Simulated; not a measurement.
# Se2Cu3Cl2O6, PBE: a self-consistent calculation at fixed positions

Program: an electronic-structure code (development build), plane waves with its own PAW datasets. The cell is strained, with displaced atoms. It was generated, and needn't be a real material.

## Input

Lengths are in Å, energies in eV and positions fractional. Keys for the starting density, mixing and convergence are left out.

```yaml
crystal:
  lattice:
    - [4.407583, 3.062657, 0.012938]
    - [4.411784, -3.068693, 0.004452]
    - [2.575304, -0.011482, -7.036454]
  atoms:
    - { symbol: Se, position: [0.844587, 0.834581, 0.74165] }
    - { symbol: Se, position: [0.166527, 0.150328, 0.26216] }
    - { symbol: Cu, position: [0.997864, 0.006283, 0.00039] }
    - { symbol: Cu, position: [0.432662, 0.434926, 0.817074] }
    - { symbol: Cu, position: [0.565843, 0.570761, 0.179294] }
    - { symbol: Cl, position: [0.2935, 0.28844, 0.631424] }
    - { symbol: Cl, position: [0.705406, 0.712171, 0.369377] }
    - { symbol: O, position: [0.725562, 0.111902, 0.847987] }
    - { symbol: O, position: [0.893058, 0.263036, 0.153849] }
    - { symbol: O, position: [0.273539, 0.89436, 0.149461] }
    - { symbol: O, position: [0.108613, 0.727619, 0.845272] }
    - { symbol: O, position: [0.34964, 0.348103, 0.136467] }
    - { symbol: O, position: [0.647553, 0.644529, 0.866494] }
kpoints:
  mp_grid: { grid: [4, 4, 3], shift: [0.0, 0.5, 0.0] }
magnetization:
  spin_polarized: false
scf:
  occupations: { method: fermi_dirac }
  lower_state_search: "off"
hamiltonian:
  pseudopotentials: { kind: paw }
  xc: pbe
basis:
  ecutwfc: 420
```

## Result

- Free energy: -36369.5934 eV per cell, -2797.6610 eV per atom (its zero depends on the PAW datasets)
- Energy extrapolated to zero smearing: -36369.5247 eV per cell
- Valence electrons: 139
- k-points at the start of the run: 24
- Spin: not polarised

Electrons near each atom are the smooth valence density's integral over a sphere (radii in Å: Se 1.40, Cu 1.40, Cl 1.28, O 0.95). The spheres may overlap, only waves up to 11 Å⁻¹ are summed, and the values aren't ionic charges.

| Atom | Electrons |
|---|---|
| Se 1 | 17.10 |
| Se 2 | 17.19 |
| Cu 3 | 19.12 |
| Cu 4 | 19.02 |
| Cu 5 | 18.92 |
| Cl 6 | 6.24 |
| Cl 7 | 6.23 |
| O 8 | 5.79 |
| O 9 | 5.80 |
| O 10 | 5.86 |
| O 11 | 5.86 |
| O 12 | 5.86 |
| O 13 | 5.84 |

Long-wave Fourier components of the smooth valence density, as its integral over the cell times exp(-iG·r), in electrons:

| h k l | d, Å | Re | Im |
|---|---|---|---|
| 0 0 1 | 7.042 | 43.1 | 0.16 |
| 0 1 0 | 4.930 | -1.22 | 0.21 |
| 1 0 0 | 4.928 | -2.50 | -0.51 |
| 0 1 1 | 4.496 | -6.65 | -2.09 |
| 1 0 1 | 4.483 | -7.12 | 1.12 |
| 1 1 1 | 4.265 | -19.4 | -0.41 |
| 1 1 0 | 4.144 | 26.3 | -0.90 |
| 1 0 -1 | 3.703 | 15.1 | -0.06 |
| 0 1 -1 | 3.697 | 14.8 | 1.50 |
| 0 0 2 | 3.521 | -35.9 | -0.05 |
| 1 1 2 | 3.296 | -7.57 | -1.05 |
| 0 1 2 | 3.192 | 13.4 | -1.01 |
| 1 0 2 | 3.183 | 13.4 | 1.31 |
| 1 1 -1 | 3.134 | 79.8 | -0.89 |

This state isn't known to be the ground state.
